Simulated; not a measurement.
# F6MgRh, r2SCAN: a self-consistent calculation at fixed positions

Program: an electronic-structure code (development build), plane waves with its own PAW datasets. The cell is a known structure type with other elements put in, at an estimated volume. It was generated, and needn't be a real material.

## Input

Lengths are in Å, energies in eV and positions fractional. Keys for the starting density, mixing and convergence are left out.

```yaml
crystal:
  lattice:
    - [2.449657, 4.242923, 0.0]
    - [-2.449657, 4.242923, 0.0]
    - [0.0, -2.828615, 4.420528]
  atoms:
    - { symbol: F, position: [0.244, 0.624, 0.775] }
    - { symbol: F, position: [0.907, 0.244, 0.775] }
    - { symbol: F, position: [0.624, 0.907, 0.775] }
    - { symbol: F, position: [0.756, 0.376, 0.225] }
    - { symbol: F, position: [0.093, 0.756, 0.225] }
    - { symbol: F, position: [0.376, 0.093, 0.225] }
    - { symbol: Mg, position: [0.5, 0.5, 0.5] }
    - { symbol: Rh, position: [0.0, 0.0, 0.0] }
kpoints:
  mp_grid: { grid: [5, 5, 4], shift: [0.0, 0.0, 0.5] }
magnetization:
  spin_polarized: false
scf:
  occupations: { method: fermi_dirac }
  lower_state_search: "off"
hamiltonian:
  pseudopotentials: { kind: paw }
  xc: r2scan
total_charge: -1
basis:
  ecutwfc: 500
```

## Result

- Free energy: -13196.1162 eV per cell, -1649.5145 eV per atom (its zero depends on the PAW datasets)
- Energy extrapolated to zero smearing: -13196.1162 eV per cell
- Valence electrons: 70
- k-points at the start of the run: 50
- Spin: not polarised

Electrons near each atom are the smooth valence density's integral over a sphere (radii in Å: F 0.96, Mg 1.40, Rh 1.40). The spheres may overlap, only waves up to 11 Å⁻¹ are summed, and the values aren't ionic charges.

| Atom | Electrons |
|---|---|
| F 1 | 6.88 |
| F 2 | 6.88 |
| F 3 | 6.88 |
| F 4 | 6.88 |
| F 5 | 6.88 |
| F 6 | 6.88 |
| Mg 7 | 9.59 |
| Rh 8 | 18.48 |

Long-wave Fourier components of the smooth valence density, as its integral over the cell times exp(-iG·r), in electrons:

| h k l | d, Å | Re | Im |
|---|---|---|---|
| 0 0 1 | 4.420 | 11.1 | 0.00 |
| 1 0 0 | 4.041 | 6.86 | 0.00 |
| 1 1 -1 | 4.041 | 6.86 | 0.00 |
| 0 1 0 | 4.041 | 6.86 | 0.00 |
| 0 1 -1 | 3.574 | 22.7 | 0.00 |
| 1 0 -1 | 3.574 | 22.7 | 0.00 |
| 1 1 0 | 3.574 | 22.7 | 0.00 |
| 0 1 1 | 2.612 | 13.7 | 0.00 |
| 1 0 1 | 2.612 | 13.7 | 0.00 |
| 1 1 -2 | 2.612 | 13.7 | 0.00 |
| 2 1 -1 | 2.450 | 1.18 | 0.00 |
| 1 2 -1 | 2.450 | 1.18 | 0.00 |
| 1 -1 0 | 2.450 | 1.18 | 0.00 |
| 0 1 -2 | 2.249 | 1.08 | 0.00 |

This state isn't known to be the ground state.
